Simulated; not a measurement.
# Y2N2, a composed functional: a self-consistent calculation at fixed positions

Program: an electronic-structure code (development build), plane waves with its own PAW datasets. The cell is strained, with displaced atoms. It was generated, and needn't be a real material.

## Input

Lengths are in Å, energies in eV and positions fractional. Keys for the starting density, mixing and convergence are left out.

```yaml
crystal:
  lattice:
    - [-2.423919, 4.840701, 2.434507]
    - [2.416902, 0.008244, 2.411002]
    - [2.428741, 2.424559, -0.003596]
  atoms:
    - { symbol: "Y", position: [0.020296, 0.035621, 4.2e-05] }
    - { symbol: "Y", position: [0.531931, 0.515022, 0.002247] }
    - { symbol: "N", position: [0.269525, 0.785179, 0.513717] }
    - { symbol: "N", position: [0.760195, 0.232487, 0.492685] }
kpoints:
  mp_grid: { grid: [3, 6, 6], shift: [0.5, 0.5, 0.0] }
magnetization:
  spin_polarized: false
scf:
  occupations: { method: fermi_dirac }
  lower_state_search: "off"
hamiltonian:
  pseudopotentials: { kind: paw }
  xc: { exchange: pbe, correlation: vwn5 }
basis:
  ecutwfc: 420
```

## Result

- Free energy: -8573.4603 eV per cell, -2143.3651 eV per atom (its zero depends on the PAW datasets)
- Energy extrapolated to zero smearing: -8573.4598 eV per cell
- Valence electrons: 32
- k-points at the start of the run: 54
- Spin: not polarised

Electrons near each atom are the smooth valence density's integral over a sphere (radii in Å: Y 1.40, N 1.02). The spheres may overlap, only waves up to 11 Å⁻¹ are summed, and the values aren't ionic charges.

| Atom | Electrons |
|---|---|
| Y 1 | 9.10 |
| Y 2 | 9.14 |
| N 3 | 4.91 |
| N 4 | 4.97 |

Long-wave Fourier components of the smooth valence density, as its integral over the cell times exp(-iG·r), in electrons:

| h k l | d, Å | Re | Im |
|---|---|---|---|
| 1 0 0 | 5.603 | -0.18 | 0.62 |
| 0 1 1 | 2.922 | -1.76 | -0.45 |
| 1 0 1 | 2.921 | 0.75 | 0.36 |
| 0 1 0 | 2.909 | 1.07 | -0.73 |
| 0 0 1 | 2.802 | 3.08 | 0.06 |
| 2 0 0 | 2.802 | 2.64 | -1.92 |
| 1 1 1 | 2.796 | 2.84 | -2.10 |
| 1 -1 0 | 2.784 | 3.06 | 0.21 |
| 1 -1 -1 | 2.425 | 13.7 | -0.10 |
| 2 0 1 | 2.420 | 13.2 | -3.80 |
| 1 1 0 | 2.419 | 13.3 | -3.36 |
| 1 0 -1 | 2.229 | -0.16 | 0.21 |
| 2 1 1 | 2.223 | 1.44 | -0.30 |
| 2 -1 0 | 2.216 | -0.38 | 1.01 |

This state isn't known to be the ground state.
